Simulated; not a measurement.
# Bi2BrDyO4, r2SCAN: a self-consistent calculation at fixed positions

Program: an electronic-structure code (development build), plane waves with its own PAW datasets. The cell is a known structure type with other elements put in, then strained and with its atoms displaced. It was generated, and needn't be a real material.

## Input

Lengths are in Å, energies in eV and positions fractional. Keys for the starting density, mixing and convergence are left out.

```yaml
crystal:
  lattice:
    - [3.734596, -0.17704, -0.037657]
    - [-0.17704, 3.856307, 0.015421]
    - [-0.092189, 0.037753, 8.952309]
  atoms:
    - { symbol: Bi, position: [0.515896, 0.526891, 0.736796] }
    - { symbol: Bi, position: [0.53087, 0.496997, 0.263886] }
    - { symbol: Br, position: [0.980542, 0.027649, 0.501129] }
    - { symbol: Dy, position: [0.01464, 0.99832, 0.000939] }
    - { symbol: O, position: [0.51503, 0.005555, 0.855533] }
    - { symbol: O, position: [0.023517, 0.504174, 0.853461] }
    - { symbol: O, position: [0.475819, 0.005506, 0.138074] }
    - { symbol: O, position: [0.011005, 0.511473, 0.151916] }
kpoints:
  mp_grid: { grid: [5, 5, 2], shift: [0.0, 0.5, 0.0] }
magnetization:
  spin_polarized: false
scf:
  occupations: { method: gaussian, width: 0.0204 }
  lower_state_search: standard
hamiltonian:
  pseudopotentials: { kind: paw }
  xc: r2scan
basis:
  ecutwfc: 500
```

## Result

- Free energy: -40507.7578 eV per cell, -5063.4697 eV per atom (its zero depends on the PAW datasets)
- Energy extrapolated to zero smearing: -40507.7540 eV per cell
- Valence electrons: 81
- k-points at the start of the run: 26
- Spin: not polarised

Electrons near each atom are the smooth valence density's integral over a sphere (radii in Å: Bi 1.40, Br 1.40, Dy 1.40, O 0.95). The spheres may overlap, only waves up to 11 Å⁻¹ are summed, and the values aren't ionic charges.

| Atom | Electrons |
|---|---|
| Bi 1 | 12.86 |
| Bi 2 | 12.86 |
| Br 3 | 6.13 |
| Dy 4 | 18.11 |
| O 5 | 5.79 |
| O 6 | 5.81 |
| O 7 | 5.80 |
| O 8 | 5.82 |

Long-wave Fourier components of the smooth valence density, as the integral over the cell of the density times exp(-iG·r), in electrons:

| h k l | d, Å | Re | Im |
|---|---|---|---|
| 0 0 1 | 8.951 | 24.3 | -0.02 |
| 0 0 2 | 4.475 | -6.01 | -0.14 |
| 0 1 0 | 3.844 | -0.47 | 1.02 |
| 1 0 0 | 3.722 | -0.35 | 0.54 |
| 0 1 1 | 3.540 | 10.9 | 1.03 |
| 0 1 -1 | 3.523 | 13.9 | 0.45 |
| 1 0 -1 | 3.461 | 11.3 | -2.31 |
| 1 0 1 | 3.413 | 11.6 | -3.22 |
| 0 0 3 | 2.984 | -2.83 | -0.24 |
| 0 1 2 | 2.926 | 31.4 | -1.97 |
| 0 1 -2 | 2.906 | 30.3 | -1.10 |
| 1 0 -2 | 2.890 | 29.6 | -2.54 |
| 1 0 2 | 2.834 | 27.3 | -2.74 |
| 1 -1 0 | 2.807 | 11.4 | -1.56 |

This state isn't known to be the ground state. Spin polarisation was switched off, and a magnetic state may lie much lower.
